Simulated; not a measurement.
# PbMn3N, HSE06: a self-consistent calculation at fixed positions

Program: an electronic-structure code (development build), plane waves with its own PAW datasets. The cell is a known structure type with other elements put in, then strained and with its atoms displaced. It was generated, and needn't be a real material.

## Input

Lengths are in Å, energies in eV and positions fractional. Keys for the starting density, mixing and convergence are left out.

```yaml
crystal:
  lattice:
    - [4.189029, -0.019985, -0.010229]
    - [-0.019985, 4.176112, 0.007152]
    - [-0.010229, 0.007152, 4.148653]
  atoms:
    - { symbol: Pb, position: [0.037331, 0.013249, 0.988858] }
    - { symbol: Mn, position: [0.981846, 0.551992, 0.512208], spin: 3.15 }
    - { symbol: Mn, position: [0.508947, 0.984948, 0.512848], spin: 3.15 }
    - { symbol: Mn, position: [0.509995, 0.488649, 0.001316], spin: 3.15 }
    - { symbol: "N", position: [0.482814, 0.485632, 0.498759] }
  symmetry: { detect: false, time_reversal: true }
kpoints:
  mp_grid: { grid: [3, 3, 3], shift: [0, 0, 0] }
magnetization:
  spin_polarized: true
scf:
  occupations: { method: cold, width: 0.0566 }
hamiltonian:
  pseudopotentials: { kind: paw }
  xc: hse06
basis:
  ecutwfc: 420
```

## Result

The hybrid ran on the mesh above. Its free energy and density were then corrected to a 4×4×4 mesh, by adding the change that a PBE run showed between the two meshes.

- Free energy: -23988.3133 eV per cell, -4797.6627 eV per atom (its zero depends on the PAW datasets)
- Valence electrons: 64
- k-points at the start of the run: 14
- Spin: collinear
- Total spin moment of the cell: about 3.8 μB

Electrons near each atom are the smooth valence density's integral over a sphere (radii in Å: Pb 1.40, Mn 1.40, N 1.02). The spheres may overlap, only waves up to 11 Å⁻¹ are summed, and the values aren't ionic charges. The spin moments are the program's own, from other spheres that don't overlap.

| Atom | Electrons | Spin moment, μB |
|---|---|---|
| Pb 1 | 12.35 | -0.06 |
| Mn 2 | 14.40 | -3.75 |
| Mn 3 | 14.40 | 3.69 |
| Mn 4 | 14.40 | 3.67 |
| N 5 | 4.99 | -0.06 |

Long-wave Fourier components of the smooth valence density, as its integral over the cell times exp(-iG·r), in electrons:

| h k l | d, Å | Re | Im |
|---|---|---|---|
| 1 0 0 | 4.189 | -6.57 | 0.07 |
| 0 1 0 | 4.176 | -5.76 | 2.99 |
| 0 0 1 | 4.149 | -6.30 | 2.47 |
| 1 -1 0 | 2.972 | 1.48 | -5.31 |
| 1 0 -1 | 2.955 | 0.37 | -3.02 |
| 0 1 1 | 2.948 | -0.29 | -4.61 |
| 1 1 0 | 2.943 | 0.30 | 0.24 |
| 1 0 1 | 2.941 | 0.32 | -1.87 |
| 0 1 -1 | 2.938 | 0.28 | -6.00 |
| 1 -1 -1 | 2.423 | 28.3 | 1.42 |
| 1 -1 1 | 2.409 | 28.7 | -0.67 |
| 1 1 -1 | 2.402 | 29.0 | -2.66 |
| 1 1 1 | 2.399 | 29.0 | -4.87 |
| 2 0 0 | 2.094 | 29.6 | -1.66 |

This state isn't known to be the ground state.
